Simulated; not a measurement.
# PdHgBr6Cs2, r2SCAN: a self-consistent calculation at fixed positions

Program: an electronic-structure code (development build), plane waves with its own PAW datasets. The cell is a known structure type with other elements put in, then strained and with its atoms displaced. It was generated, and needn't be a real material.

## Input

Lengths are in Å, energies in eV and positions fractional. Keys for the starting density, mixing and convergence are left out.

```yaml
crystal:
  lattice:
    - [0.009923, 7.543114, -0.010506]
    - [7.805979, 0.009923, -0.011423]
    - [3.916308, 3.784204, -5.582223]
  atoms:
    - { symbol: Pd, position: [0.001402, 0.003047, 0.007595] }
    - { symbol: Hg, position: [0.517048, 0.519151, 0.965133] }
    - { symbol: Br, position: [0.284723, 0.282236, 0.429304] }
    - { symbol: Br, position: [0.714578, 0.71171, 0.569223] }
    - { symbol: Cs, position: [0.736775, 0.234312, 0.519481] }
    - { symbol: Cs, position: [0.241043, 0.750549, 0.503739] }
    - { symbol: Br, position: [0.225459, 0.234051, 0.980404] }
    - { symbol: Br, position: [0.210537, 0.775597, 0.018135] }
    - { symbol: Br, position: [0.78008, 0.787525, 0.002262] }
    - { symbol: Br, position: [0.771702, 0.212852, 0.001969] }
kpoints:
  mp_grid: { grid: [3, 3, 3], shift: [0.5, 0.5, 0.5] }
magnetization:
  spin_polarized: false
scf:
  occupations: { method: fermi_dirac }
  lower_state_search: "off"
hamiltonian:
  pseudopotentials: { kind: paw }
  xc: r2scan
basis:
  ecutwfc: 500
```

## Result

- Free energy: -48953.3650 eV per cell, -4895.3365 eV per atom (its zero depends on the PAW datasets)
- Energy extrapolated to zero smearing: -48953.3649 eV per cell
- Valence electrons: 98
- k-points at the start of the run: 14
- Spin: not polarised

Electrons near each atom are the smooth valence density's integral over a sphere (radii in Å: Pd 1.40, Hg 1.40, Br 1.40, Cs 1.40). The spheres may overlap, only waves up to 11 Å⁻¹ are summed, and the values aren't ionic charges.

| Atom | Electrons |
|---|---|
| Pd 1 | 17.53 |
| Hg 2 | 18.72 |
| Br 3 | 6.07 |
| Br 4 | 6.36 |
| Cs 5 | 6.67 |
| Cs 6 | 6.67 |
| Br 7 | 6.22 |
| Br 8 | 6.19 |
| Br 9 | 6.17 |
| Br 10 | 6.19 |

Long-wave Fourier components of the smooth valence density, as its integral over the cell times exp(-iG·r), in electrons:

| h k l | d, Å | Re | Im |
|---|---|---|---|
| 0 1 1 | 6.402 | 1.58 | -2.93 |
| 0 1 0 | 6.384 | 0.95 | 1.69 |
| 1 0 1 | 6.254 | -0.06 | -2.73 |
| 1 0 0 | 6.238 | 0.05 | 1.76 |
| 0 0 1 | 5.571 | 31.8 | 3.70 |
| 1 1 1 | 5.431 | 31.7 | -0.97 |
| 1 -1 0 | 5.417 | 31.7 | 0.28 |
| 0 2 1 | 3.903 | 30.4 | -0.39 |
| 1 1 2 | 3.897 | 30.3 | 0.46 |
| 1 -1 -1 | 3.884 | 30.2 | -1.88 |
| 1 -1 1 | 3.884 | 29.7 | 3.73 |
| 1 1 0 | 3.881 | 29.8 | -1.40 |
| 2 0 1 | 3.772 | 29.5 | -0.68 |
| 0 1 2 | 3.358 | 7.62 | -5.64 |

This state isn't known to be the ground state.
